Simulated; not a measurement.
# Bi4NiS7, r2SCAN: a self-consistent calculation at fixed positions

Program: an electronic-structure code (development build), plane waves with its own PAW datasets. The cell is a known structure type with other elements put in, then strained and with its atoms displaced. It was generated, and needn't be a real material.

## Input

Lengths are in Å, energies in eV and positions fractional. Keys for the starting density, mixing and convergence are left out.

```yaml
crystal:
  lattice:
    - [-0.008987, 3.966382, 0.07673]
    - [6.22968, -1.997811, -0.050466]
    - [2.926001, -0.227946, -11.274378]
  atoms:
    - { symbol: Bi, position: [0.177974, 0.218962, 0.076816] }
    - { symbol: Bi, position: [0.84651, 0.745376, 0.936683] }
    - { symbol: Bi, position: [0.319477, 0.647757, 0.325452] }
    - { symbol: Bi, position: [0.687194, 0.339834, 0.66521] }
    - { symbol: Ni, position: [0.004083, 0.015482, 0.502522] }
    - { symbol: S, position: [0.031966, 0.95887, 0.301986] }
    - { symbol: S, position: [0.027756, 0.083623, 0.696562] }
    - { symbol: S, position: [0.241369, 0.502194, 0.863878] }
    - { symbol: S, position: [0.781199, 0.493054, 0.164307] }
    - { symbol: S, position: [0.404766, 0.721734, 0.557456] }
    - { symbol: S, position: [0.639474, 0.265464, 0.443716] }
    - { symbol: S, position: [0.519759, 0.018201, 0.001182] }
kpoints:
  mp_grid: { grid: [5, 3, 2], shift: [0.0, 0.0, 0.5] }
magnetization:
  spin_polarized: false
scf:
  occupations: { method: fermi_dirac, width: 0.0546 }
  lower_state_search: "off"
hamiltonian:
  pseudopotentials: { kind: paw }
  xc: r2scan
basis:
  ecutwfc: 500
```

## Result

- Free energy: -61832.8135 eV per cell, -5152.7345 eV per atom (its zero depends on the PAW datasets)
- Energy extrapolated to zero smearing: -61832.7824 eV per cell
- Valence electrons: 120
- k-points at the start of the run: 15
- Spin: not polarised

Electrons near each atom are the smooth valence density's integral over a sphere (radii in Å: Bi 1.40, Ni 1.38, S 1.32). The spheres may overlap, only waves up to 11 Å⁻¹ are summed, and the values aren't ionic charges.

| Atom | Electrons |
|---|---|
| Bi 1 | 12.76 |
| Bi 2 | 12.66 |
| Bi 3 | 12.59 |
| Bi 4 | 12.74 |
| Ni 5 | 17.30 |
| S 6 | 5.34 |
| S 7 | 5.45 |
| S 8 | 5.30 |
| S 9 | 5.27 |
| S 10 | 5.18 |
| S 11 | 5.23 |
| S 12 | 5.43 |

Long-wave Fourier components of the smooth valence density, as its integral over the cell times exp(-iG·r), in electrons:

| h k l | d, Å | Re | Im |
|---|---|---|---|
| 0 0 1 | 11.262 | -7.71 | -1.82 |
| 0 1 0 | 6.022 | 7.20 | -3.86 |
| 0 1 1 | 5.977 | -3.31 | 2.56 |
| 0 0 2 | 5.631 | 20.4 | -2.31 |
| 0 1 -1 | 4.827 | -16.9 | 2.89 |
| 0 1 2 | 4.758 | -5.59 | -3.03 |
| 1 0 0 | 3.771 | 15.9 | -1.20 |
| 1 -1 0 | 3.759 | 19.7 | -1.04 |
| 0 0 3 | 3.754 | 8.34 | 3.63 |
| 1 -1 -1 | 3.697 | -4.60 | -3.22 |
| 0 1 -2 | 3.675 | 45.7 | 1.96 |
| 0 1 3 | 3.624 | -35.4 | -1.74 |
| 1 0 1 | 3.623 | -17.7 | -0.68 |
| 1 0 -1 | 3.532 | 11.4 | -1.03 |

This state isn't known to be the ground state.
